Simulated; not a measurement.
# As2Mn2Rb2, HSE06: a self-consistent calculation at fixed positions

Program: an electronic-structure code (development build), plane waves with its own PAW datasets. The cell is strained, with displaced atoms. It was generated, and needn't be a real material.

## Input

Lengths are in Å, energies in eV and positions fractional. Keys for the starting density, mixing and convergence are left out.

```yaml
crystal:
  lattice:
    - [4.379912, -0.018072, -0.036312]
    - [-0.018072, 4.507868, 0.022067]
    - [-0.066551, 0.040442, 8.199253]
  atoms:
    - { symbol: As, position: [0.940485, 0.537083, 0.188857] }
    - { symbol: As, position: [0.486369, 0.980176, 0.837286] }
    - { symbol: Mn, position: [0.997896, 0.094195, 0.003569], spin: 4.5 }
    - { symbol: Mn, position: [0.44669, 0.548122, 0.994078], spin: 4.5 }
    - { symbol: Rb, position: [0.060299, 0.53441, 0.637515] }
    - { symbol: Rb, position: [0.5558, 0.956374, 0.368958] }
kpoints:
  mp_grid: { grid: [4, 4, 3], shift: [0, 0, 0] }
magnetization:
  spin_polarized: true
scf:
  occupations: { method: fermi_dirac }
hamiltonian:
  pseudopotentials: { kind: paw }
  xc: hse06
basis:
  ecutwfc: 420
```

## Result

- Free energy: -24053.0357 eV per cell, -4008.8393 eV per atom (its zero depends on the PAW datasets)
- Energy extrapolated to zero smearing: -24053.0357 eV per cell
- Valence electrons: 78
- k-points at the start of the run: 26
- Spin: collinear
- Total spin moment of the cell: about 0.0 μB

Electrons near each atom are the smooth valence density's integral over a sphere (radii in Å: As 1.40, Mn 1.40, Rb 1.40). The spheres may overlap, only waves up to 11 Å⁻¹ are summed, and the values aren't ionic charges. The spin moments are the program's own, from other spheres that don't overlap.

| Atom | Electrons | Spin moment, μB |
|---|---|---|
| As 1 | 14.17 | 0.01 |
| As 2 | 14.28 | 0.00 |
| Mn 3 | 13.99 | -4.27 |
| Mn 4 | 14.08 | 4.09 |
| Rb 5 | 7.50 | 0.00 |
| Rb 6 | 7.51 | 0.00 |

Long-wave Fourier components of the smooth valence density, as its integral over the cell times exp(-iG·r), in electrons:

| h k l | d, Å | Re | Im |
|---|---|---|---|
| 0 0 1 | 8.198 | 30.6 | -0.66 |
| 0 1 0 | 4.508 | -1.38 | 4.16 |
| 1 0 0 | 4.379 | -0.20 | -0.60 |
| 0 0 2 | 4.099 | 8.23 | 2.78 |
| 0 1 1 | 3.966 | 1.40 | 9.12 |
| 0 1 -1 | 3.934 | -0.97 | -15.2 |
| 1 0 -1 | 3.889 | -9.07 | 10.7 |
| 1 0 1 | 3.837 | 6.68 | -15.8 |
| 1 -1 0 | 3.154 | -9.85 | 10.1 |
| 1 1 0 | 3.128 | -9.19 | -6.30 |
| 0 1 2 | 3.047 | 1.28 | 17.7 |
| 0 1 -2 | 3.018 | 1.81 | -27.9 |
| 1 0 -2 | 3.017 | -2.55 | 19.1 |
| 1 0 2 | 2.969 | -1.21 | -29.4 |

This state isn't known to be the ground state.
